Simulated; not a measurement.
# O2Rb2Hg, r2SCAN: a self-consistent calculation at fixed positions

Program: an electronic-structure code (development build), plane waves with its own PAW datasets. The cell is a known structure type with other elements put in, at an estimated volume, with no exact symmetry. It was generated, and needn't be a real material.

## Input

Lengths are in Å, energies in eV and positions fractional. Keys for the starting density, mixing and convergence are left out.

```yaml
crystal:
  lattice:
    - [0.02334674, 4.10902927, 0.01305481]
    - [4.13481649, 0.02334674, 0.0389139]
    - [2.01223148, 2.04376106, -7.02193887]
  atoms:
    - { symbol: O, position: [0.148899, 0.154019, 0.729885] }
    - { symbol: O, position: [0.863093, 0.830664, 0.244866] }
    - { symbol: Rb, position: [0.306756, 0.263406, 0.334421] }
    - { symbol: Rb, position: [0.653861, 0.690977, 0.659084] }
    - { symbol: Hg, position: [0.058506, 0.034893, 0.991576] }
kpoints:
  mp_grid: { grid: [5, 5, 3], shift: [0.0, 0.5, 0.0] }
magnetization:
  spin_polarized: false
scf:
  occupations: { method: fermi_dirac, width: 0.1 }
  lower_state_search: "off"
hamiltonian:
  pseudopotentials: { kind: paw }
  xc: r2scan
basis:
  ecutwfc: 500
```

## Result

- Free energy: -21520.8492 eV per cell, -4304.1698 eV per atom (its zero depends on the PAW datasets)
- Energy extrapolated to zero smearing: -21520.8492 eV per cell
- Valence electrons: 50
- k-points at the start of the run: 38
- Spin: not polarised

Electrons near each atom are the smooth valence density's integral over a sphere (radii in Å: O 0.95, Rb 1.40, Hg 1.40). The spheres may overlap, only waves up to 11 Å⁻¹ are summed, and the values aren't ionic charges.

| Atom | Electrons |
|---|---|
| O 1 | 5.71 |
| O 2 | 5.71 |
| Rb 3 | 7.48 |
| Rb 4 | 7.48 |
| Hg 5 | 19.29 |

Long-wave Fourier components of the smooth valence density, as the integral over the cell of the density times exp(-iG·r), in electrons:

| h k l | d, Å | Re | Im |
|---|---|---|---|
| 0 0 1 | 7.047 | 9.60 | 0.74 |
| 0 1 0 | 3.987 | 17.7 | -3.38 |
| 1 0 0 | 3.951 | 15.4 | -6.28 |
| 0 1 1 | 3.947 | 15.6 | -2.67 |
| 1 0 1 | 3.938 | 16.5 | -5.13 |
| 0 0 2 | 3.523 | -0.69 | -0.33 |
| 0 1 -1 | 3.133 | 12.4 | -2.22 |
| 1 0 -1 | 3.102 | 12.8 | -3.47 |
| 1 0 2 | 3.083 | 14.4 | -2.69 |
| 0 1 2 | 3.075 | 15.3 | -1.08 |
| 1 1 1 | 2.931 | 26.4 | -3.29 |
| 1 -1 0 | 2.898 | 28.4 | -2.70 |
| 1 1 0 | 2.723 | 1.17 | -7.81 |
| 1 1 2 | 2.689 | 10.3 | -5.38 |

This state isn't known to be the ground state.
